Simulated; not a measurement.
# Ga2Y, HSE06: a self-consistent calculation at fixed positions

Program: an electronic-structure code (development build), plane waves with its own PAW datasets. The cell is strained, with displaced atoms. It was generated, and needn't be a real material.

## Input

Lengths are in Å, energies in eV and positions fractional. Keys for the starting density, mixing and convergence are left out.

```yaml
crystal:
  lattice:
    - [2.137345, 3.78474, 0.037625]
    - [-2.173103, 3.805385, -0.038915]
    - [0.074741, -0.000727, 4.172674]
  atoms:
    - { symbol: Ga, position: [0.332202, 0.332398, 0.490536] }
    - { symbol: Ga, position: [0.668427, 0.667016, 0.499318] }
    - { symbol: "Y", position: [0.015912, 0.989231, 0.98278] }
kpoints:
  mp_grid: { grid: [3, 3, 3], shift: [0, 0, 0] }
magnetization:
  spin_polarized: false
scf:
  occupations: { method: fermi_dirac }
hamiltonian:
  pseudopotentials: { kind: paw }
  xc: hse06
basis:
  ecutwfc: 420
```

## Result

The hybrid ran on the mesh above. Its free energy and density were then corrected to a 5×5×4 mesh, by adding the change that a PBE run showed between the two meshes.

- Free energy: -11420.0142 eV per cell, -3806.6714 eV per atom (its zero depends on the PAW datasets)
- Valence electrons: 37
- k-points at the start of the run: 14
- Spin: not polarised

Electrons near each atom are the smooth valence density's integral over a sphere (radii in Å: Ga 1.40, Y 1.40). The spheres may overlap, only waves up to 11 Å⁻¹ are summed, and the values aren't ionic charges.

| Atom | Electrons |
|---|---|
| Ga 1 | 12.19 |
| Ga 2 | 12.19 |
| Y 3 | 8.71 |

Long-wave Fourier components of the smooth valence density, as its integral over the cell times exp(-iG·r), in electrons:

| h k l | d, Å | Re | Im |
|---|---|---|---|
| 0 0 1 | 4.171 | -14.0 | 0.11 |
| 1 1 0 | 3.795 | -3.95 | -0.21 |
| 0 1 0 | 3.762 | -3.67 | 0.42 |
| 1 0 0 | 3.732 | -3.61 | -0.63 |
| 0 1 -1 | 2.838 | 14.0 | -0.47 |
| 1 0 1 | 2.825 | 13.0 | 0.28 |
| 1 1 -1 | 2.807 | 13.2 | -0.93 |
| 1 1 1 | 2.807 | 14.1 | 0.66 |
| 0 1 1 | 2.751 | 12.7 | 1.08 |
| 1 0 -1 | 2.739 | 13.4 | -1.24 |
| 1 2 0 | 2.191 | 18.1 | 0.14 |
| 2 1 0 | 2.173 | 18.0 | -0.47 |
| 1 -1 0 | 2.154 | 17.8 | -0.60 |
| 0 0 2 | 2.085 | 17.2 | 1.58 |

This state isn't known to be the ground state.
